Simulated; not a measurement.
# Ge2In2Ni10, PBE: a self-consistent calculation at fixed positions

Program: an electronic-structure code (development build), plane waves with its own PAW datasets. The cell is a known structure type with other elements put in, at an estimated volume. It was generated, and needn't be a real material.

## Input

Lengths are in Å, energies in eV and positions fractional. Keys for the starting density, mixing and convergence are left out.

```yaml
crystal:
  lattice:
    - [4.604832, 0.0, 0.0]
    - [-2.302416, 3.987907, 0.0]
    - [-2.302416, 1.329302, 9.327992]
  atoms:
    - { symbol: Ge, position: [0.0, 0.0, 0.0] }
    - { symbol: Ge, position: [0.5, 0.5, 0.5] }
    - { symbol: In, position: [0.11026, 0.88974, 0.33078] }
    - { symbol: In, position: [0.88974, 0.11026, 0.66922] }
    - { symbol: Ni, position: [0.33355, 0.66645, 0.00065] }
    - { symbol: Ni, position: [0.66645, 0.33355, 0.99935] }
    - { symbol: Ni, position: [0.19824, 0.80176, 0.59472] }
    - { symbol: Ni, position: [0.80176, 0.19824, 0.40528] }
    - { symbol: Ni, position: [0.56701, 0.43299, 0.20406] }
    - { symbol: Ni, position: [0.56701, 0.92996, 0.20406] }
    - { symbol: Ni, position: [0.07004, 0.43299, 0.20406] }
    - { symbol: Ni, position: [0.43299, 0.56701, 0.79594] }
    - { symbol: Ni, position: [0.92996, 0.56701, 0.79594] }
    - { symbol: Ni, position: [0.43299, 0.07004, 0.79594] }
kpoints:
  mp_grid: { grid: [5, 5, 2], shift: [0.0, 0.0, 0.0] }
magnetization:
  spin_polarized: false
scf:
  occupations: { method: fermi_dirac }
  lower_state_search: "off"
hamiltonian:
  pseudopotentials: { kind: paw }
  xc: pbe
basis:
  ecutwfc: 420
```

## Result

- Free energy: -78179.6510 eV per cell, -5584.2608 eV per atom (its zero depends on the PAW datasets)
- Energy extrapolated to zero smearing: -78179.4125 eV per cell
- Valence electrons: 234
- k-points at the start of the run: 18
- Spin: not polarised

Electrons near each atom are the smooth valence density's integral over a sphere (radii in Å: Ge 1.40, In 1.40, Ni 1.38). The spheres may overlap, only waves up to 11 Å⁻¹ are summed, and the values aren't ionic charges.

| Atom | Electrons |
|---|---|
| Ge 1 | 12.85 |
| Ge 2 | 12.72 |
| In 3 | 11.93 |
| In 4 | 11.93 |
| Ni 5 | 18.18 |
| Ni 6 | 18.18 |
| Ni 7 | 17.94 |
| Ni 8 | 17.94 |
| Ni 9 | 18.30 |
| Ni 10 | 18.30 |
| Ni 11 | 18.30 |
| Ni 12 | 18.30 |
| Ni 13 | 18.30 |
| Ni 14 | 18.30 |

Long-wave Fourier components of the smooth valence density, as its integral over the cell times exp(-iG·r), in electrons:

| h k l | d, Å | Re | Im |
|---|---|---|---|
| 0 0 1 | 9.328 | 23.9 | 0.00 |
| 0 0 2 | 4.664 | -23.6 | 0.00 |
| 0 1 0 | 3.948 | -19.3 | 0.00 |
| 1 0 0 | 3.948 | -19.3 | 0.00 |
| 1 -1 -1 | 3.948 | -19.3 | 0.00 |
| 0 1 1 | 3.835 | -33.1 | 0.00 |
| 1 0 -1 | 3.835 | -33.1 | 0.00 |
| 1 -1 0 | 3.835 | -33.1 | 0.00 |
| 0 1 -1 | 3.465 | 1.34 | 0.00 |
| 1 0 1 | 3.465 | 1.34 | 0.00 |
| 1 -1 -2 | 3.465 | 1.34 | 0.00 |
| 0 1 2 | 3.248 | 14.7 | 0.00 |
| 1 0 -2 | 3.248 | 14.7 | 0.00 |
| 1 -1 1 | 3.248 | 14.7 | 0.00 |

This state isn't known to be the ground state.
